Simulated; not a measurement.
# U2B6Re2, PBE +U: a self-consistent calculation at fixed positions

Program: an electronic-structure code (development build), plane waves with its own PAW datasets. The cell matches entry 1510951 of the Crystallography Open Database, at 1.046 times its volume per atom.

## Input

Lengths are in Å, energies in eV and positions fractional. Keys for the starting density, mixing and convergence are left out.

```yaml
crystal:
  lattice:
    - [5.15938211, 0.0, 0.0]
    - [-2.57969106, 4.46815889, 0.0]
    - [0.0, 0.0, 5.17156244]
  atoms:
    - { symbol: U, position: [0.3333, 0.6667, 0.25], spin: 2.0 }
    - { symbol: U, position: [0.6666, 0.3333, 0.75], spin: 2.0 }
    - { symbol: B, position: [0.774, 0.548, 0.25] }
    - { symbol: B, position: [0.226, 0.774, 0.75] }
    - { symbol: B, position: [0.452, 0.226, 0.25] }
    - { symbol: B, position: [0.226, 0.452, 0.75] }
    - { symbol: B, position: [0.774, 0.226, 0.25] }
    - { symbol: B, position: [0.548, 0.774, 0.75] }
    - { symbol: Re, position: [0.0, 0.0, 0.0], spin: 2.0 }
    - { symbol: Re, position: [0.0, 0.0, 0.5], spin: 2.0 }
kpoints:
  mp_grid: { grid: [4, 4, 4], shift: [0.0, 0.0, 0.5] }
magnetization:
  spin_polarized: true
scf:
  occupations: { method: fermi_dirac }
hamiltonian:
  pseudopotentials: { kind: paw }
  xc: pbe
  hubbard:
    projectors: all-electron-ortho-atomic
    sites:
      - { species: Re, l: d, u_eff: 1.38 }
      - { species: U, l: f, u_eff: 5.97 }
basis:
  ecutwfc: 420
```

## Result

- Free energy: -50847.2358 eV per cell, -5084.7236 eV per atom (its zero depends on the PAW datasets)
- Energy extrapolated to zero smearing: -50847.1665 eV per cell
- Valence electrons: 76
- k-points at the start of the run: 14
- Spin: collinear
- Total spin moment of the cell: about 3.6 μB

Electrons near each atom are the smooth valence density's integral over a sphere (radii in Å: U 1.40, B 1.15, Re 1.40). The spheres may overlap, only waves up to 11 Å⁻¹ are summed, and the values aren't ionic charges. The spin moments are the program's own, from other spheres that don't overlap.

| Atom | Electrons | Spin moment, μB |
|---|---|---|
| U 1 | 10.93 | 1.74 |
| U 2 | 10.93 | 1.74 |
| B 3 | 3.36 | -0.02 |
| B 4 | 3.36 | -0.02 |
| B 5 | 3.36 | -0.02 |
| B 6 | 3.36 | -0.02 |
| B 7 | 3.36 | -0.02 |
| B 8 | 3.36 | -0.02 |
| Re 9 | 13.88 | -0.02 |
| Re 10 | 13.88 | -0.02 |

Long-wave Fourier components of the smooth valence density, as the integral over the cell of the density times exp(-iG·r), in electrons:

| h k l | d, Å | Re | Im |
|---|---|---|---|
| 0 1 0 | 4.468 | 10.8 | 0.00 |
| 1 0 0 | 4.468 | 10.8 | 0.00 |
| 1 -1 0 | 4.468 | 10.8 | 0.00 |
| 0 1 1 | 3.381 | 5.60 | 0.00 |
| 0 1 -1 | 3.381 | -5.60 | 0.00 |
| 1 -1 1 | 3.381 | 5.60 | 0.00 |
| 1 -1 -1 | 3.381 | -5.60 | 0.00 |
| 1 0 1 | 3.381 | -5.60 | 0.00 |
| 1 0 -1 | 3.381 | 5.60 | 0.00 |
| 0 0 2 | 2.586 | -1.17 | 0.00 |
| 1 1 0 | 2.580 | 21.8 | 0.00 |
| 1 -2 0 | 2.580 | 21.8 | 0.00 |
| 2 -1 0 | 2.580 | 21.8 | 0.01 |
| 0 1 2 | 2.238 | 15.0 | 0.00 |

This state isn't known to be the ground state. An open f shell has many self-consistent states, and a run often ends in a higher one.
